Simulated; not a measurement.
# US2, a composed functional: a self-consistent calculation at fixed positions

Program: an electronic-structure code (development build), plane waves with its own PAW datasets. The cell is a known structure type with other elements put in, at an estimated volume. It was generated, and needn't be a real material.

## Input

Lengths are in Å, energies in eV and positions fractional. Keys for the starting density, mixing and convergence are left out.

```yaml
crystal:
  lattice:
    - [1.794692, 3.108496, 0.0]
    - [-1.794692, 3.108496, 0.0]
    - [0.0, 0.0, 5.812807]
  atoms:
    - { symbol: U, position: [0.0, 0.0, 0.0], spin: 2.0 }
    - { symbol: S, position: [0.3333, 0.3334, 0.25] }
    - { symbol: S, position: [0.6667, 0.6666, 0.75] }
kpoints:
  mp_grid: { grid: [6, 6, 3], shift: [0, 0, 0] }
magnetization:
  spin_polarized: true
scf:
  occupations: { method: fermi_dirac, width: 0.0217 }
hamiltonian:
  pseudopotentials: { kind: paw }
  xc: { exchange: pbesol, correlation: pbesol, exx: { coeff: 0.144 } }
basis:
  ecutwfc: 420
```

## Result

- Free energy: -15712.3763 eV per cell, -5237.4588 eV per atom (its zero depends on the PAW datasets)
- Energy extrapolated to zero smearing: -15712.3763 eV per cell
- Valence electrons: 26
- k-points at the start of the run: 34
- Spin: collinear
- Total spin moment of the cell: about 2.0 μB

Electrons near each atom are the smooth valence density's integral over a sphere (radii in Å: U 1.40, S 1.32). The spheres may overlap, only waves up to 11 Å⁻¹ are summed, and the values aren't ionic charges. The spin moments are the program's own, from other spheres that don't overlap.

| Atom | Electrons | Spin moment, μB |
|---|---|---|
| U 1 | 11.24 | 1.57 |
| S 2 | 5.63 | -0.05 |
| S 3 | 5.63 | -0.05 |

Long-wave Fourier components of the smooth valence density, as the integral over the cell of the density times exp(-iG·r), in electrons:

| h k l | d, Å | Re | Im |
|---|---|---|---|
| 0 0 1 | 5.813 | 10.6 | 0.00 |
| 0 1 0 | 3.108 | 2.89 | 0.00 |
| 1 0 0 | 3.108 | 2.90 | 0.00 |
| 1 1 0 | 3.108 | 2.90 | 0.00 |
| 0 0 2 | 2.906 | 0.25 | 0.00 |
| 0 1 1 | 2.741 | 0.68 | 0.00 |
| 0 1 -1 | 2.741 | 8.42 | 0.00 |
| 1 0 1 | 2.741 | 0.68 | 0.00 |
| 1 0 -1 | 2.741 | 8.41 | 0.00 |
| 1 1 1 | 2.741 | 8.41 | 0.00 |
| 1 1 -1 | 2.741 | 0.68 | 0.00 |
| 0 1 2 | 2.123 | 3.30 | 0.00 |
| 0 1 -2 | 2.123 | 3.80 | 0.00 |
| 1 0 2 | 2.123 | 3.30 | 0.00 |

This state isn't known to be the ground state. An open f shell has many self-consistent states, and a run often ends in a higher one.
